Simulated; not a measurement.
# HoGa3, r2SCAN: a self-consistent calculation at fixed positions

Program: an electronic-structure code (development build), plane waves with its own PAW datasets. The cell is disordered. It was generated, and needn't be a real material.

## Input

Lengths are in Å, energies in eV and positions fractional. Keys for the starting density, mixing and convergence are left out.

```yaml
crystal:
  lattice:
    - [4.183989, 0.197501, -0.302207]
    - [-0.105606, 4.128459, -0.095922]
    - [-0.338864, 0.427841, 4.961198]
  atoms:
    - { symbol: Ho, position: [0.378227, 0.728824, 0.845783] }
    - { symbol: Ga, position: [0.189293, 0.262612, 0.439613] }
    - { symbol: Ga, position: [0.928595, 0.781922, 0.256188] }
    - { symbol: Ga, position: [0.888781, 0.230422, 0.883443] }
kpoints:
  mp_grid: { grid: [4, 5, 4], shift: [0.0, 0.5, 0.0] }
magnetization:
  spin_polarized: false
scf:
  occupations: { method: fermi_dirac }
  lower_state_search: standard
hamiltonian:
  pseudopotentials: { kind: paw }
  xc: r2scan
basis:
  ecutwfc: 500
```

## Result

- Free energy: -22699.5871 eV per cell, -5674.8968 eV per atom (its zero depends on the PAW datasets)
- Energy extrapolated to zero smearing: -22699.3966 eV per cell
- Valence electrons: 60
- k-points at the start of the run: 42
- Spin: not polarised

Electrons near each atom are the smooth valence density's integral over a sphere (radii in Å: Ho 1.40, Ga 1.40). The spheres may overlap, only waves up to 11 Å⁻¹ are summed, and the values aren't ionic charges.

| Atom | Electrons |
|---|---|
| Ho 1 | 18.96 |
| Ga 2 | 12.09 |
| Ga 3 | 12.18 |
| Ga 4 | 12.11 |

Long-wave Fourier components of the smooth valence density, as its integral over the cell times exp(-iG·r), in electrons:

| h k l | d, Å | Re | Im |
|---|---|---|---|
| 0 0 1 | 4.934 | 7.33 | 6.53 |
| 1 0 0 | 4.159 | 9.81 | -9.64 |
| 0 1 0 | 4.120 | 0.42 | 5.38 |
| 1 0 -1 | 3.419 | -9.27 | 21.0 |
| 0 1 1 | 3.274 | 0.94 | 7.01 |
| 0 1 -1 | 3.062 | -0.14 | 11.4 |
| 1 0 1 | 2.985 | 0.87 | -6.02 |
| 1 1 0 | 2.975 | 6.28 | -8.40 |
| 1 -1 0 | 2.881 | 0.73 | 14.8 |
| 1 -1 -1 | 2.658 | 3.51 | 24.7 |
| 1 1 -1 | 2.605 | 0.15 | -23.5 |
| 1 1 1 | 2.495 | 33.5 | 10.1 |
| 0 0 2 | 2.467 | -5.51 | 25.2 |
| 1 -1 1 | 2.346 | -30.1 | -8.54 |

This state isn't known to be the ground state.
